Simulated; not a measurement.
# TeNi3O6, r2SCAN: a self-consistent calculation at fixed positions

Program: an electronic-structure code (development build), plane waves with its own PAW datasets. The cell is strained, with displaced atoms. It was generated, and needn't be a real material.

## Input

Lengths are in Å, energies in eV and positions fractional. Keys for the starting density, mixing and convergence are left out.

```yaml
crystal:
  lattice:
    - [4.977681, -0.053775, 0.110764]
    - [-2.535411, 4.613388, 0.059036]
    - [-2.404844, 1.674428, 4.610183]
  atoms:
    - { symbol: Te, position: [0.142248, 0.847817, 0.439567] }
    - { symbol: Ni, position: [0.644689, 0.333641, 0.952098] }
    - { symbol: Ni, position: [0.348767, 0.624625, 0.050479] }
    - { symbol: O, position: [0.448236, 0.239852, 0.267981] }
    - { symbol: O, position: [0.736904, 0.940591, 0.254825] }
    - { symbol: O, position: [0.055824, 0.557383, 0.25224] }
    - { symbol: Ni, position: [0.838091, 0.147682, 0.538238] }
    - { symbol: O, position: [0.567732, 0.751703, 0.780145] }
    - { symbol: O, position: [0.274456, 0.042403, 0.756413] }
    - { symbol: O, position: [0.930811, 0.437858, 0.745483] }
kpoints:
  mp_grid: { grid: [4, 4, 4], shift: [0.5, 0.5, 0.0] }
magnetization:
  spin_polarized: false
scf:
  occupations: { method: fermi_dirac }
  lower_state_search: "off"
hamiltonian:
  pseudopotentials: { kind: paw }
  xc: r2scan
total_charge: 2
basis:
  ecutwfc: 500
```

## Result

- Free energy: -27956.7097 eV per cell, -2795.6710 eV per atom (its zero depends on the PAW datasets)
- Energy extrapolated to zero smearing: -27956.5808 eV per cell
- Valence electrons: 104
- k-points at the start of the run: 32
- Spin: not polarised

Electrons near each atom are the smooth valence density's integral over a sphere (radii in Å: Te 1.40, Ni 1.38, O 0.95). The spheres may overlap, only waves up to 11 Å⁻¹ are summed, and the values aren't ionic charges.

| Atom | Electrons |
|---|---|
| Te 1 | 14.26 |
| Ni 2 | 17.58 |
| Ni 3 | 17.77 |
| O 4 | 5.70 |
| O 5 | 5.58 |
| O 6 | 5.60 |
| Ni 7 | 17.60 |
| O 8 | 5.57 |
| O 9 | 5.52 |
| O 10 | 5.58 |

Long-wave Fourier components of the smooth valence density, as its integral over the cell times exp(-iG·r), in electrons:

| h k l | d, Å | Re | Im |
|---|---|---|---|
| 0 0 1 | 4.620 | 3.59 | -0.96 |
| 0 1 0 | 4.285 | -2.11 | -4.81 |
| 1 0 0 | 4.209 | -4.29 | 4.55 |
| 1 -1 -1 | 4.187 | -1.10 | -0.41 |
| 0 1 1 | 3.915 | -21.2 | 3.20 |
| 1 -1 0 | 3.747 | -20.7 | 3.56 |
| 1 0 -1 | 3.572 | -19.7 | -3.62 |
| 1 0 1 | 2.792 | -36.0 | -5.19 |
| 1 -1 -2 | 2.706 | -32.0 | 5.65 |
| 0 1 -1 | 2.698 | -34.8 | 1.87 |
| 1 -2 -1 | 2.629 | 33.1 | -5.79 |
| 1 1 0 | 2.577 | 32.7 | 5.14 |
| 2 -1 -1 | 2.487 | 34.6 | -1.47 |
| 0 1 2 | 2.427 | -1.10 | -3.89 |

This state isn't known to be the ground state.
